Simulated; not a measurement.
# Pd3Sb2, BLYP: a self-consistent calculation at fixed positions

Program: an electronic-structure code (development build), plane waves with its own PAW datasets. The cell is a known structure type with other elements put in, at an estimated volume. It was generated, and needn't be a real material.

## Input

Lengths are in Å, energies in eV and positions fractional. Keys for the starting density, mixing and convergence are left out.

```yaml
crystal:
  lattice:
    - [2.259736, 3.913974, 0.0]
    - [-2.259736, 3.913974, 0.0]
    - [0.0, 0.0, 7.144384]
  atoms:
    - { symbol: Pd, position: [0.0, 0.0, 0.0] }
    - { symbol: Sb, position: [0.3333, 0.3334, 0.235] }
    - { symbol: Sb, position: [0.6667, 0.6666, 0.765] }
    - { symbol: Pd, position: [0.3333, 0.3334, 0.63] }
    - { symbol: Pd, position: [0.6667, 0.6666, 0.37] }
kpoints:
  mp_grid: { grid: [5, 5, 3], shift: [0.0, 0.0, 0.5] }
magnetization:
  spin_polarized: false
scf:
  occupations: { method: fermi_dirac, width: 0.0897 }
  lower_state_search: "off"
hamiltonian:
  pseudopotentials: { kind: paw }
  xc: blyp
basis:
  ecutwfc: 420
```

## Result

- Free energy: -33966.1388 eV per cell, -6793.2278 eV per atom (its zero depends on the PAW datasets)
- Energy extrapolated to zero smearing: -33966.0971 eV per cell
- Valence electrons: 84
- k-points at the start of the run: 24
- Spin: not polarised

Electrons near each atom are the smooth valence density's integral over a sphere (radii in Å: Pd 1.40, Sb 1.40). The spheres may overlap, only waves up to 11 Å⁻¹ are summed, and the values aren't ionic charges.

| Atom | Electrons |
|---|---|
| Pd 1 | 17.00 |
| Sb 2 | 12.99 |
| Sb 3 | 12.99 |
| Pd 4 | 17.15 |
| Pd 5 | 17.15 |

Long-wave Fourier components of the smooth valence density, as its integral over the cell times exp(-iG·r), in electrons:

| h k l | d, Å | Re | Im |
|---|---|---|---|
| 0 0 1 | 7.144 | -3.60 | 0.00 |
| 0 1 0 | 3.914 | -10.6 | 0.00 |
| 1 0 0 | 3.914 | -10.6 | 0.00 |
| 1 1 0 | 3.914 | -10.6 | 0.00 |
| 0 0 2 | 3.572 | -8.24 | 0.00 |
| 0 1 1 | 3.433 | 20.0 | 0.00 |
| 0 1 -1 | 3.433 | 21.3 | 0.00 |
| 1 0 1 | 3.433 | 20.0 | 0.00 |
| 1 0 -1 | 3.433 | 21.3 | 0.00 |
| 1 1 1 | 3.433 | 21.3 | 0.00 |
| 1 1 -1 | 3.433 | 20.0 | 0.00 |
| 0 1 2 | 2.639 | -1.71 | 0.00 |
| 0 1 -2 | 2.639 | 39.4 | 0.00 |
| 1 0 2 | 2.639 | -1.72 | 0.00 |

This state isn't known to be the ground state.
